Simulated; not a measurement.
# TiBa15O16, PBE: a self-consistent calculation at fixed positions

Program: an electronic-structure code (development build), plane waves with its own PAW datasets. The cell is a crystal's, with a point defect. It was generated, and needn't be a real material.

## Input

Lengths are in Å, energies in eV and positions fractional. Keys for the starting density, mixing and convergence are left out.

```yaml
crystal:
  lattice:
    - [-5.57583872, 5.57583872, 5.57583872]
    - [5.57583872, -5.57583872, 5.57583872]
    - [5.57583872, 5.57583872, -5.57583872]
  atoms:
    - { symbol: Ti, position: [0.0, 0.0, 0.0], spin: 2.0 }
    - { symbol: Ba, position: [0.0, 0.25, 0.75] }
    - { symbol: Ba, position: [0.0, 0.5, 0.5] }
    - { symbol: Ba, position: [0.0, 0.75, 0.25] }
    - { symbol: Ba, position: [0.25, 0.0, 0.75] }
    - { symbol: Ba, position: [0.25, 0.25, 0.5] }
    - { symbol: Ba, position: [0.25, 0.5, 0.25] }
    - { symbol: Ba, position: [0.25, 0.75, 0.0] }
    - { symbol: Ba, position: [0.5, 0.0, 0.5] }
    - { symbol: Ba, position: [0.5, 0.25, 0.25] }
    - { symbol: Ba, position: [0.5, 0.5, 0.0] }
    - { symbol: Ba, position: [0.5, 0.75, 0.75] }
    - { symbol: Ba, position: [0.75, 0.0, 0.25] }
    - { symbol: Ba, position: [0.75, 0.25, 0.0] }
    - { symbol: Ba, position: [0.75, 0.5, 0.75] }
    - { symbol: Ba, position: [0.75, 0.75, 0.5] }
    - { symbol: O, position: [0.5, 0.5, 0.5] }
    - { symbol: O, position: [0.5, 0.75, 0.25] }
    - { symbol: O, position: [0.5, 0.0, 0.0] }
    - { symbol: O, position: [0.5, 0.25, 0.75] }
    - { symbol: O, position: [0.75, 0.5, 0.25] }
    - { symbol: O, position: [0.749702684, 0.749702684, 0.0] }
    - { symbol: O, position: [0.749702684, 0.0, 0.749702684] }
    - { symbol: O, position: [0.75, 0.25, 0.5] }
    - { symbol: O, position: [0.0, 0.5, 0.0] }
    - { symbol: O, position: [0.0, 0.749702684, 0.749702684] }
    - { symbol: O, position: [0.0, 0.0, 0.5] }
    - { symbol: O, position: [0.0, 0.250297316, 0.250297316] }
    - { symbol: O, position: [0.25, 0.5, 0.75] }
    - { symbol: O, position: [0.25, 0.75, 0.5] }
    - { symbol: O, position: [0.250297316, 0.0, 0.250297316] }
    - { symbol: O, position: [0.250297316, 0.250297316, 0.0] }
kpoints:
  mp_grid: { grid: [3, 3, 3], shift: [0.0, 0.0, 0.0] }
magnetization:
  spin_polarized: true
scf:
  occupations: { method: fermi_dirac }
hamiltonian:
  pseudopotentials: { kind: paw }
  xc: pbe
basis:
  ecutwfc: 420
```

## Result

- Free energy: -100858.9269 eV per cell, -3151.8415 eV per atom (its zero depends on the PAW datasets)
- Energy extrapolated to zero smearing: -100858.8321 eV per cell
- Valence electrons: 258
- k-points at the start of the run: 4
- Spin: collinear

Electrons near each atom are the smooth valence density's integral over a sphere (radii in Å: Ti 1.40, Ba 1.40, O 0.95). The spheres may overlap, only waves up to 11 Å⁻¹ are summed, and the values aren't ionic charges. The spin moments are the program's own, from other spheres that don't overlap.

| Atom | Electrons | Spin moment, μB |
|---|---|---|
| Ti 1 | 10.29 | 1.62 |
| Ba 2 | 7.41 | 0.00 |
| Ba 3 | 7.41 | 0.00 |
| Ba 4 | 7.41 | 0.00 |
| Ba 5 | 7.41 | 0.00 |
| Ba 6 | 7.41 | 0.00 |
| Ba 7 | 7.41 | 0.00 |
| Ba 8 | 7.41 | 0.00 |
| Ba 9 | 7.41 | 0.00 |
| Ba 10 | 7.41 | 0.00 |
| Ba 11 | 7.41 | 0.00 |
| Ba 12 | 7.41 | 0.00 |
| Ba 13 | 7.41 | 0.00 |
| Ba 14 | 7.41 | 0.00 |
| Ba 15 | 7.41 | 0.00 |
| Ba 16 | 7.41 | 0.00 |
| O 17 | 5.57 | 0.00 |
| O 18 | 5.57 | 0.00 |
| O 19 | 5.57 | 0.00 |
| O 20 | 5.57 | 0.00 |
| O 21 | 5.57 | 0.00 |
| O 22 | 5.53 | -0.03 |
| O 23 | 5.53 | -0.03 |
| O 24 | 5.57 | 0.00 |
| O 25 | 5.57 | 0.00 |
| O 26 | 5.53 | -0.03 |
| O 27 | 5.57 | 0.00 |
| O 28 | 5.53 | -0.03 |
| O 29 | 5.57 | 0.00 |
| O 30 | 5.57 | 0.00 |
| O 31 | 5.53 | -0.03 |
| O 32 | 5.53 | -0.03 |

Long-wave Fourier components of the smooth valence density, as its integral over the cell times exp(-iG·r), in electrons:

| h k l | d, Å | Re | Im |
|---|---|---|---|
| 0 0 1 | 7.885 | 2.53 | 0.00 |
| 0 1 0 | 7.885 | 2.53 | 0.00 |
| 0 1 -1 | 7.885 | 2.53 | 0.00 |
| 1 0 0 | 7.885 | 2.53 | 0.00 |
| 1 0 -1 | 7.885 | 2.53 | 0.00 |
| 1 -1 0 | 7.885 | 2.53 | 0.00 |
| 1 1 -1 | 5.576 | 2.86 | 0.00 |
| 1 -1 1 | 5.576 | 2.86 | 0.00 |
| 1 -1 -1 | 5.576 | 2.86 | 0.00 |
| 0 1 1 | 4.553 | 3.26 | 0.00 |
| 0 1 -2 | 4.553 | 3.26 | 0.00 |
| 0 2 -1 | 4.553 | 3.26 | 0.00 |
| 1 0 1 | 4.553 | 3.26 | 0.00 |
| 1 0 -2 | 4.553 | 3.26 | 0.00 |

This state isn't known to be the ground state.
